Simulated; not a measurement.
# Ag4S4C4N4, r2SCAN: a self-consistent calculation at fixed positions

Program: an electronic-structure code (development build), plane waves with its own PAW datasets. The cell is strained, with displaced atoms. It was generated, and needn't be a real material.

## Input

Lengths are in Å, energies in eV and positions fractional. Keys for the starting density, mixing and convergence are left out.

```yaml
crystal:
  lattice:
    - [4.288724, 4.169859, -0.130716]
    - [4.436676, -4.332498, -0.062528]
    - [0.712694, 0.059891, -8.293859]
  atoms:
    - { symbol: Ag, position: [0.465269, 0.757213, 0.902888] }
    - { symbol: Ag, position: [0.242922, 0.545005, 0.593603] }
    - { symbol: Ag, position: [0.54112, 0.240334, 0.098297] }
    - { symbol: Ag, position: [0.758797, 0.463936, 0.408708] }
    - { symbol: S, position: [0.703364, 0.762208, 0.192718] }
    - { symbol: S, position: [0.237855, 0.295076, 0.307903] }
    - { symbol: S, position: [0.291129, 0.236606, 0.807105] }
    - { symbol: S, position: [0.770613, 0.705193, 0.694698] }
    - { symbol: C, position: [0.962242, 0.748483, 0.100917] }
    - { symbol: C, position: [0.249859, 0.040011, 0.389433] }
    - { symbol: C, position: [0.049773, 0.250435, 0.89188] }
    - { symbol: C, position: [0.751325, 0.956799, 0.607889] }
    - { symbol: "N", position: [0.138832, 0.742243, 0.038067] }
    - { symbol: "N", position: [0.256833, 0.851744, 0.451216] }
    - { symbol: "N", position: [0.867708, 0.2605, 0.959654] }
    - { symbol: "N", position: [0.731736, 0.150507, 0.547759] }
kpoints:
  mp_grid: { grid: [3, 3, 2], shift: [0.0, 0.5, 0.5] }
magnetization:
  spin_polarized: false
scf:
  occupations: { method: fermi_dirac }
  lower_state_search: "off"
hamiltonian:
  pseudopotentials: { kind: paw }
  xc: r2scan
basis:
  ecutwfc: 500
```

## Result

- Free energy: -36580.2166 eV per cell, -2286.2635 eV per atom (its zero depends on the PAW datasets)
- Energy extrapolated to zero smearing: -36580.2166 eV per cell
- Valence electrons: 136
- k-points at the start of the run: 9
- Spin: not polarised

Electrons near each atom are the smooth valence density's integral over a sphere (radii in Å: Ag 1.40, S 1.32, C 1.06, N 1.02). The spheres may overlap, only waves up to 11 Å⁻¹ are summed, and the values aren't ionic charges.

| Atom | Electrons |
|---|---|
| Ag 1 | 17.98 |
| Ag 2 | 17.93 |
| Ag 3 | 17.97 |
| Ag 4 | 17.93 |
| S 5 | 5.61 |
| S 6 | 5.60 |
| S 7 | 5.84 |
| S 8 | 5.61 |
| C 9 | 4.93 |
| C 10 | 4.49 |
| C 11 | 4.95 |
| C 12 | 4.39 |
| N 13 | 5.41 |
| N 14 | 5.14 |
| N 15 | 5.30 |
| N 16 | 5.06 |

Long-wave Fourier components of the smooth valence density, as the integral over the cell of the density times exp(-iG·r), in electrons:

| h k l | d, Å | Re | Im |
|---|---|---|---|
| 0 0 1 | 8.275 | -0.32 | 0.26 |
| 0 1 0 | 6.187 | -21.6 | 0.94 |
| 1 0 0 | 5.959 | -20.9 | 0.21 |
| 0 1 1 | 5.115 | 2.71 | -0.75 |
| 1 0 1 | 5.047 | -2.28 | 0.50 |
| 0 1 -1 | 4.809 | 33.7 | -0.21 |
| 1 0 -1 | 4.648 | -31.1 | -0.19 |
| 1 1 0 | 4.336 | 5.40 | -0.19 |
| 1 -1 0 | 4.249 | -13.6 | -0.34 |
| 0 0 2 | 4.138 | 27.1 | 0.09 |
| 1 1 1 | 4.024 | -0.52 | -0.17 |
| 1 -1 1 | 3.807 | -34.5 | 1.01 |
| 1 -1 -1 | 3.753 | 36.1 | 0.63 |
| 1 1 -1 | 3.681 | -1.36 | -0.26 |

This state isn't known to be the ground state.
